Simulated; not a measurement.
# B4Te2Fe10, a composed functional: a self-consistent calculation at fixed positions

Program: an electronic-structure code (development build), plane waves with its own PAW datasets. The cell is a known structure type with other elements put in, then strained and with its atoms displaced. It was generated, and needn't be a real material.

## Input

Lengths are in Å, energies in eV and positions fractional. Keys for the starting density, mixing and convergence are left out.

```yaml
crystal:
  lattice:
    - [-0.051973, 5.979928, 0.007079]
    - [5.878525, -0.051973, -0.054588]
    - [2.964717, 2.957307, -5.422903]
  atoms:
    - { symbol: B, position: [0.924732, 0.343485, 0.00346] }
    - { symbol: B, position: [0.391525, 0.160732, 0.966209] }
    - { symbol: B, position: [0.143076, 0.575327, 0.020293] }
    - { symbol: B, position: [0.60177, 0.85313, 0.017635] }
    - { symbol: Te, position: [0.308454, 0.301369, 0.42194] }
    - { symbol: Te, position: [0.7643, 0.756751, 0.488964] }
    - { symbol: Fe, position: [0.991182, 0.003953, 0.997521] }
    - { symbol: Fe, position: [0.512296, 0.505498, 0.979757] }
    - { symbol: Fe, position: [0.803756, 0.232273, 0.748456] }
    - { symbol: Fe, position: [0.285584, 0.457525, 0.76714] }
    - { symbol: Fe, position: [0.452555, 0.932647, 0.752068] }
    - { symbol: Fe, position: [0.006981, 0.832375, 0.737258] }
    - { symbol: Fe, position: [0.676616, 0.543073, 0.295893] }
    - { symbol: Fe, position: [0.202746, 0.704812, 0.249559] }
    - { symbol: Fe, position: [0.964653, 0.262225, 0.25717] }
    - { symbol: Fe, position: [0.549565, 0.011596, 0.313265] }
kpoints:
  mp_grid: { grid: [4, 4, 4], shift: [0.0, 0.0, 0.0] }
magnetization:
  spin_polarized: false
scf:
  occupations: { method: fermi_dirac }
  lower_state_search: "off"
hamiltonian:
  pseudopotentials: { kind: paw }
  xc: { exchange: { rpw86: 0.24, pbe: 0.76 }, correlation: lyp }
basis:
  ecutwfc: 420
```

## Result

- Free energy: -59462.6489 eV per cell, -3716.4156 eV per atom (its zero depends on the PAW datasets)
- Energy extrapolated to zero smearing: -59462.2071 eV per cell
- Valence electrons: 204
- k-points at the start of the run: 36
- Spin: not polarised

Electrons near each atom are the smooth valence density's integral over a sphere (radii in Å: B 1.15, Te 1.40, Fe 1.40). The spheres may overlap, only waves up to 11 Å⁻¹ are summed, and the values aren't ionic charges.

| Atom | Electrons |
|---|---|
| B 1 | 3.47 |
| B 2 | 2.78 |
| B 3 | 3.48 |
| B 4 | 2.91 |
| Te 5 | 14.71 |
| Te 6 | 14.63 |
| Fe 7 | 16.12 |
| Fe 8 | 16.21 |
| Fe 9 | 15.84 |
| Fe 10 | 16.31 |
| Fe 11 | 15.94 |
| Fe 12 | 15.67 |
| Fe 13 | 16.30 |
| Fe 14 | 16.09 |
| Fe 15 | 16.67 |
| Fe 16 | 16.07 |

Long-wave Fourier components of the smooth valence density, as its integral over the cell times exp(-iG·r), in electrons:

| h k l | d, Å | Re | Im |
|---|---|---|---|
| 0 0 1 | 5.398 | 3.37 | -3.67 |
| 1 0 0 | 5.236 | -3.34 | 3.24 |
| 1 0 1 | 5.226 | 13.9 | -5.43 |
| 0 1 1 | 5.203 | -3.37 | 9.67 |
| 0 1 0 | 5.122 | -1.05 | 2.34 |
| 1 -1 0 | 4.229 | 12.6 | 14.6 |
| 1 1 1 | 4.155 | 22.1 | 5.89 |
| 1 -1 -1 | 3.353 | 5.64 | 2.32 |
| 1 1 2 | 3.312 | -10.1 | -8.19 |
| 1 -1 1 | 3.305 | 4.02 | 9.47 |
| 1 1 0 | 3.274 | 14.4 | 5.78 |
| 0 1 2 | 3.095 | 6.35 | -3.37 |
| 1 0 -1 | 3.086 | 0.72 | -8.71 |
| 1 0 2 | 3.080 | -4.74 | -11.6 |

This state isn't known to be the ground state.
